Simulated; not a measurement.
# Be2Tl2, a composed functional: a self-consistent calculation at fixed positions

Program: an electronic-structure code (development build), plane waves with its own PAW datasets. The cell is a known structure type with other elements put in, then strained and with its atoms displaced. It was generated, and needn't be a real material.

## Input

Lengths are in Å, energies in eV and positions fractional. Keys for the starting density, mixing and convergence are left out.

```yaml
crystal:
  lattice:
    - [3.393579, -0.078575, 0.021707]
    - [-1.764837, 3.149808, -0.022931]
    - [0.03521, -0.022621, 5.926003]
  atoms:
    - { symbol: Be, position: [0.338374, 0.6255, 0.005678] }
    - { symbol: Be, position: [0.668012, 0.303368, 0.488535] }
    - { symbol: Tl, position: [0.346446, 0.679999, 0.394844] }
    - { symbol: Tl, position: [0.668282, 0.383439, 0.885273] }
kpoints:
  mp_grid: { grid: [4, 4, 2], shift: [0, 0, 0] }
magnetization:
  spin_polarized: false
scf:
  occupations: { method: fermi_dirac }
hamiltonian:
  pseudopotentials: { kind: paw }
  xc:
    exchange: pbe
    correlation: pbe
    exx: { coeff: 0.266, omega: 0.148 }
basis:
  ecutwfc: 420
```

## Result

The hybrid ran on the mesh above. Its free energy and density were then corrected to a 6×6×3 mesh, by adding the change that a PBE run showed between the two meshes.

- Free energy: -23073.3170 eV per cell, -5768.3292 eV per atom (its zero depends on the PAW datasets)
- Valence electrons: 30
- k-points at the start of the run: 20
- Spin: not polarised

Electrons near each atom are the smooth valence density's integral over a sphere (radii in Å: Be 1.31, Tl 1.40). The spheres may overlap, only waves up to 11 Å⁻¹ are summed, and the values aren't ionic charges.

| Atom | Electrons |
|---|---|
| Be 1 | 3.07 |
| Be 2 | 2.95 |
| Tl 3 | 11.85 |
| Tl 4 | 11.82 |

Long-wave Fourier components of the smooth valence density, as its integral over the cell times exp(-iG·r), in electrons:

| h k l | d, Å | Re | Im |
|---|---|---|---|
| 0 0 1 | 5.926 | -0.43 | 0.34 |
| 0 1 0 | 3.108 | -9.02 | 1.53 |
| 1 -1 0 | 3.035 | -5.46 | -0.65 |
| 0 0 2 | 2.963 | 3.72 | 13.3 |
| 1 0 0 | 2.922 | -7.60 | 0.34 |
| 0 1 -1 | 2.761 | -7.79 | -5.41 |
| 0 1 1 | 2.744 | 4.50 | -8.23 |
| 1 -1 1 | 2.717 | 8.82 | -6.85 |
| 1 -1 -1 | 2.685 | -5.37 | -8.86 |
| 1 0 1 | 2.628 | -5.81 | 7.13 |
| 1 0 -1 | 2.614 | 6.66 | 6.76 |
| 0 1 -2 | 2.152 | -0.14 | 5.53 |
| 0 1 2 | 2.137 | -1.92 | -4.37 |
| 1 -1 2 | 2.135 | -0.19 | -2.62 |

This state isn't known to be the ground state.
